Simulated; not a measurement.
# Pr2O2I2, PBE +U with spin-orbit coupling: a self-consistent calculation at fixed positions

Program: an electronic-structure code (development build), plane waves with its own PAW datasets. The cell is strained, with displaced atoms. It was generated, and needn't be a real material.

## Input

Lengths are in Å, energies in eV and positions fractional. Keys for the starting density, mixing and convergence are left out.

```yaml
crystal:
  lattice:
    - [3.919734, 0.00202, -0.082808]
    - [0.00202, 4.041419, -0.044304]
    - [-0.18568, -0.099342, 9.143596]
  atoms:
    - { symbol: Pr, position: [0.993947, 0.490106, 0.129078], spin: 2, spin_axis: [0.33404, -0.94216, -0.02729] }
    - { symbol: Pr, position: [0.497937, 0.001989, 0.869175], spin: 2, spin_axis: [0.33404, -0.94216, -0.02729] }
    - { symbol: O, position: [0.995724, 0.999147, 0.001899] }
    - { symbol: O, position: [0.498633, 0.502092, 0.001761] }
    - { symbol: I, position: [0.001838, 0.500357, 0.66881] }
    - { symbol: I, position: [0.517963, 0.995258, 0.332403] }
kpoints:
  mp_grid: { grid: [5, 5, 2], shift: [0.5, 0.0, 0.0] }
magnetization:
  noncollinear: true
  spin_orbit: true
scf:
  occupations: { method: fermi_dirac, width: 0.011 }
hamiltonian:
  pseudopotentials: { kind: paw_fr }
  xc: pbe
  hubbard:
    projectors: all-electron-ortho-atomic
    sites: [{ species: Pr, l: f, u_eff: 4.73 }]
basis:
  ecutwfc: 420
```

## Result

- Free energy: -30058.2784 eV per cell, -5009.7131 eV per atom (its zero depends on the PAW datasets)
- Energy extrapolated to zero smearing: -30058.2784 eV per cell
- Valence electrons: 72
- k-points at the start of the run: 50
- Spin: spinor wavefunctions
- Total spin moment of the cell: about (0.1, 0.1, -3.5) μB

Electrons near each atom are the smooth valence density's integral over a sphere (radii in Å: Pr 1.40, O 0.95, I 1.40). The spheres may overlap, only waves up to 11 Å⁻¹ are summed, and the values aren't ionic charges. The spin moments are the program's own, under a smooth weight round each atom that overlaps its neighbours', so an atom can show some of a neighbour's spin and they needn't add up to the total.

| Atom | Electrons | Spin moment (x, y, z), μB |
|---|---|---|
| Pr 1 | 10.51 | 0.03, 0.07, -1.62 |
| Pr 2 | 10.47 | 0.07, 0.01, -1.63 |
| O 3 | 5.75 | 0.00, 0.00, -0.04 |
| O 4 | 5.76 | 0.00, 0.00, -0.04 |
| I 5 | 15.17 | 0.00, 0.00, 0.01 |
| I 6 | 15.17 | 0.00, 0.00, 0.01 |

Eigenvalues of the Hubbard occupation matrices (spin and orbital together):

- Pr 1 4f: 0.01 0.01 0.01 0.01 0.02 0.02 0.02 0.02 0.02 0.02 0.03 0.03 0.99 0.99
- Pr 2 4f: 0.01 0.01 0.01 0.01 0.02 0.02 0.02 0.02 0.02 0.02 0.03 0.03 0.99 0.99

Long-wave Fourier components of the smooth valence density, as its integral over the cell times exp(-iG·r), in electrons:

| h k l | d, Å | Re | Im |
|---|---|---|---|
| 0 0 1 | 9.136 | 11.9 | 0.00 |
| 0 0 2 | 4.568 | -3.97 | -0.15 |
| 0 1 0 | 4.041 | 0.01 | -0.08 |
| 1 0 0 | 3.917 | 0.07 | 1.52 |
| 0 1 -1 | 3.726 | -0.16 | 9.86 |
| 0 1 1 | 3.666 | -0.10 | -10.7 |
| 1 0 -1 | 3.655 | -1.45 | -10.6 |
| 1 0 1 | 3.547 | 1.62 | 9.73 |
| 0 1 -2 | 3.060 | 0.54 | -29.2 |
| 0 0 3 | 3.045 | 20.8 | -0.71 |
| 1 0 -2 | 3.036 | 0.75 | 28.5 |
| 0 1 2 | 2.994 | -0.50 | 28.4 |
| 1 0 2 | 2.915 | -0.82 | -28.0 |
| 1 1 0 | 2.813 | -20.5 | 0.53 |

This state isn't known to be the ground state. An open f shell has many self-consistent states, and a run often ends in a higher one.
